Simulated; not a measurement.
# SnS2H, a composed functional: a self-consistent calculation at fixed positions

Program: an electronic-structure code (development build), plane waves with its own PAW datasets. The cell is a crystal's, with a point defect. It was generated, and needn't be a real material.

## Input

Lengths are in Å, energies in eV and positions fractional. Keys for the starting density, mixing and convergence are left out.

```yaml
crystal:
  lattice:
    - [3.515926, 0.003347, -0.021354]
    - [-1.755065, 3.053445, -0.006701]
    - [-0.030308, -0.02848, 5.03828]
  atoms:
    - { symbol: Sn, position: [0.025199, 0.022972, 0.007183] }
    - { symbol: S, position: [0.298623, 0.657538, 0.715126] }
    - { symbol: S, position: [0.682698, 0.297662, 0.26897] }
    - { symbol: H, position: [0.070931, 0.096522, 0.490612] }
kpoints:
  mp_grid: { grid: [6, 6, 4], shift: [0.5, 0.0, 0.0] }
magnetization:
  spin_polarized: false
scf:
  occupations: { method: fermi_dirac }
  lower_state_search: "off"
hamiltonian:
  pseudopotentials: { kind: paw }
  xc: { exchange: rpbe, correlation: none }
basis:
  ecutwfc: 420
```

## Result

- Free energy: -7746.5878 eV per cell, -1936.6470 eV per atom (its zero depends on the PAW datasets)
- Energy extrapolated to zero smearing: -7746.5665 eV per cell
- Valence electrons: 27
- k-points at the start of the run: 72
- Spin: not polarised

Electrons near each atom are the smooth valence density's integral over a sphere (radii in Å: Sn 1.40, S 1.32, H 0.66). The spheres may overlap, only waves up to 11 Å⁻¹ are summed, and the values aren't ionic charges.

| Atom | Electrons |
|---|---|
| Sn 1 | 12.62 |
| S 2 | 5.51 |
| S 3 | 5.63 |
| H 4 | 0.57 |

Long-wave Fourier components of the smooth valence density, as its integral over the cell times exp(-iG·r), in electrons:

| h k l | d, Å | Re | Im |
|---|---|---|---|
| 0 0 1 | 5.038 | 8.73 | -0.60 |
| 0 1 0 | 3.055 | 6.40 | -1.87 |
| 1 0 0 | 3.050 | 6.79 | -1.66 |
| 1 -1 0 | 3.045 | 5.07 | 0.29 |
| 1 0 -1 | 2.628 | 3.03 | -0.59 |
| 0 1 -1 | 2.625 | 10.7 | 0.01 |
| 1 -1 -1 | 2.611 | 9.91 | -0.29 |
| 1 -1 1 | 2.600 | 4.04 | -0.44 |
| 0 1 1 | 2.599 | 3.16 | -1.72 |
| 1 0 1 | 2.590 | 10.3 | -0.79 |
| 0 0 2 | 2.519 | 4.00 | -0.90 |
| 1 0 -2 | 1.958 | 6.25 | -0.63 |
| 0 1 -2 | 1.954 | 5.64 | -0.51 |
| 1 -1 -2 | 1.946 | 6.15 | 0.28 |

This state isn't known to be the ground state.
